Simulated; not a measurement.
# Ag3Cd3Sn3, PBE: a self-consistent calculation at fixed positions

Program: an electronic-structure code (development build), plane waves with its own PAW datasets. The cell is a known structure type with other elements put in, at an estimated volume. It was generated, and needn't be a real material.

## Input

Lengths are in Å, energies in eV and positions fractional. Keys for the starting density, mixing and convergence are left out.

```yaml
crystal:
  lattice:
    - [7.75361, 0.0, 0.0]
    - [-3.876805, 6.714824, 0.0]
    - [0.0, 0.0, 4.060566]
  atoms:
    - { symbol: Ag, position: [0.0, 0.0, 0.0] }
    - { symbol: Cd, position: [0.7487, 0.0, 0.5] }
    - { symbol: Cd, position: [0.2513, 0.2513, 0.5] }
    - { symbol: Cd, position: [0.0, 0.7487, 0.5] }
    - { symbol: Ag, position: [0.3333, 0.6667, 0.5] }
    - { symbol: Ag, position: [0.6667, 0.3333, 0.5] }
    - { symbol: Sn, position: [0.40834, 0.0, 0.0] }
    - { symbol: Sn, position: [0.59166, 0.59166, 0.0] }
    - { symbol: Sn, position: [0.0, 0.40834, 0.0] }
kpoints:
  mp_grid: { grid: [3, 3, 5], shift: [0.0, 0.0, 0.5] }
magnetization:
  spin_polarized: false
scf:
  occupations: { method: fermi_dirac }
  lower_state_search: "off"
hamiltonian:
  pseudopotentials: { kind: paw }
  xc: pbe
basis:
  ecutwfc: 420
```

## Result

- Free energy: -65607.1487 eV per cell, -7289.6832 eV per atom (its zero depends on the PAW datasets)
- Energy extrapolated to zero smearing: -65607.0614 eV per cell
- Valence electrons: 159
- k-points at the start of the run: 12
- Spin: not polarised

Electrons near each atom are the smooth valence density's integral over a sphere (radii in Å: Ag 1.40, Cd 1.40, Sn 1.40). The spheres may overlap, only waves up to 11 Å⁻¹ are summed, and the values aren't ionic charges.

| Atom | Electrons |
|---|---|
| Ag 1 | 18.12 |
| Cd 2 | 18.70 |
| Cd 3 | 18.70 |
| Cd 4 | 18.70 |
| Ag 5 | 18.01 |
| Ag 6 | 18.01 |
| Sn 7 | 12.07 |
| Sn 8 | 12.07 |
| Sn 9 | 12.07 |

Long-wave Fourier components of the smooth valence density, as its integral over the cell times exp(-iG·r), in electrons:

| h k l | d, Å | Re | Im |
|---|---|---|---|
| 0 1 0 | 6.715 | 9.62 | 0.00 |
| 1 0 0 | 6.715 | 9.62 | 0.00 |
| 1 -1 0 | 6.715 | 9.60 | 0.00 |
| 0 0 1 | 4.061 | -32.3 | 0.00 |
| 1 1 0 | 3.877 | 15.9 | 11.7 |
| 1 -2 0 | 3.877 | 15.9 | 11.7 |
| 2 -1 0 | 3.877 | 15.9 | -11.7 |
| 0 1 1 | 3.475 | 7.11 | 0.00 |
| 0 1 -1 | 3.475 | 7.11 | 0.00 |
| 1 0 1 | 3.475 | 7.11 | 0.00 |
| 1 0 -1 | 3.475 | 7.11 | 0.00 |
| 1 -1 1 | 3.475 | 7.13 | 0.00 |
| 1 -1 -1 | 3.475 | 7.13 | 0.00 |
| 0 2 0 | 3.357 | 1.67 | 0.00 |

This state isn't known to be the ground state.
